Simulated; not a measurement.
# O2CSNH4, PBE: a self-consistent calculation at fixed positions

Program: an electronic-structure code (development build), plane waves with its own PAW datasets. The system is an isolated atom, molecule or cluster in a periodic box.

## Input

Lengths are in Å, energies in eV and positions fractional. Keys for the starting density, mixing and convergence are left out.

```yaml
crystal:
  lattice:
    - [13.838425, 0.0, 0.0]
    - [0.0, 12.286289, 0.0]
    - [0.0, 0.0, 12.057797]
  atoms:
    - { symbol: O, position: [0.362393075, 0.41578194, 0.422276837] }
    - { symbol: C, position: [0.440252361, 0.476399204, 0.464359999], spin: 1.0 }
    - { symbol: S, position: [0.533961173, 0.393998996, 0.511392744] }
    - { symbol: "N", position: [0.613009637, 0.496884071, 0.547103212] }
    - { symbol: O, position: [0.568304618, 0.547314758, 0.629872512] }
    - { symbol: H, position: [0.325832287, 0.457627792, 0.370127488] }
    - { symbol: H, position: [0.409738119, 0.5233396, 0.53059857] }
    - { symbol: H, position: [0.674167713, 0.467928958, 0.570483872] }
    - { symbol: H, position: [0.528272673, 0.606001004, 0.604886404] }
kpoints:
  mp_grid: { grid: [1, 1, 1], shift: [0.0, 0.0, 0.0] }
magnetization:
  spin_polarized: true
scf:
  occupations: { method: gaussian, width: 0.0175 }
hamiltonian:
  pseudopotentials: { kind: paw }
  xc: pbe
basis:
  ecutwfc: 420
```

## Result

- Free energy: -2729.8117 eV per cell, -303.3124 eV per atom (its zero depends on the PAW datasets)
- Energy extrapolated to zero smearing: -2729.8117 eV per cell
- Valence electrons: 31
- k-points at the start of the run: 1
- Spin: collinear
- Total spin moment of the cell: about 1.0 μB

Electrons near each atom are the smooth valence density's integral over a sphere (radii in Å: O 0.95, C 1.06, S 1.32, N 1.02, H 0.66). The spheres may overlap, only waves up to 11 Å⁻¹ are summed, and the values aren't ionic charges. The spin moments are the program's own, from other spheres that don't overlap.

| Atom | Electrons | Spin moment, μB |
|---|---|---|
| O 1 | 5.97 | 0.03 |
| C 2 | 4.46 | 0.13 |
| S 3 | 5.87 | 0.06 |
| N 4 | 5.68 | 0.01 |
| O 5 | 6.09 | 0.00 |
| H 6 | 1.07 | 0.01 |
| H 7 | 0.90 | 0.02 |
| H 8 | 1.07 | 0.00 |
| H 9 | 1.08 | 0.00 |

Long-wave Fourier components of the smooth valence density, as its integral over the cell times exp(-iG·r), in electrons:

| h k l | d, Å | Re | Im |
|---|---|---|---|
| 1 0 0 | 13.838 | -24.9 | 0.64 |
| 0 1 0 | 12.286 | -27.4 | -5.27 |
| 0 0 1 | 12.058 | -26.5 | 2.94 |
| 1 1 0 | 9.188 | 19.4 | 3.03 |
| 1 -1 0 | 9.188 | 24.6 | -4.76 |
| 1 0 1 | 9.091 | 15.3 | -3.58 |
| 1 0 -1 | 9.091 | 27.3 | 2.94 |
| 0 1 1 | 8.606 | 20.5 | 2.29 |
| 0 1 -1 | 8.606 | 26.3 | 8.14 |
| 1 1 1 | 7.308 | -9.13 | 0.43 |
| 1 1 -1 | 7.308 | -24.4 | -7.35 |
| 1 -1 1 | 7.308 | -17.5 | 6.85 |
| 1 -1 -1 | 7.308 | -23.9 | 2.15 |
| 2 0 0 | 6.919 | 11.1 | -2.52 |

This state isn't known to be the ground state.
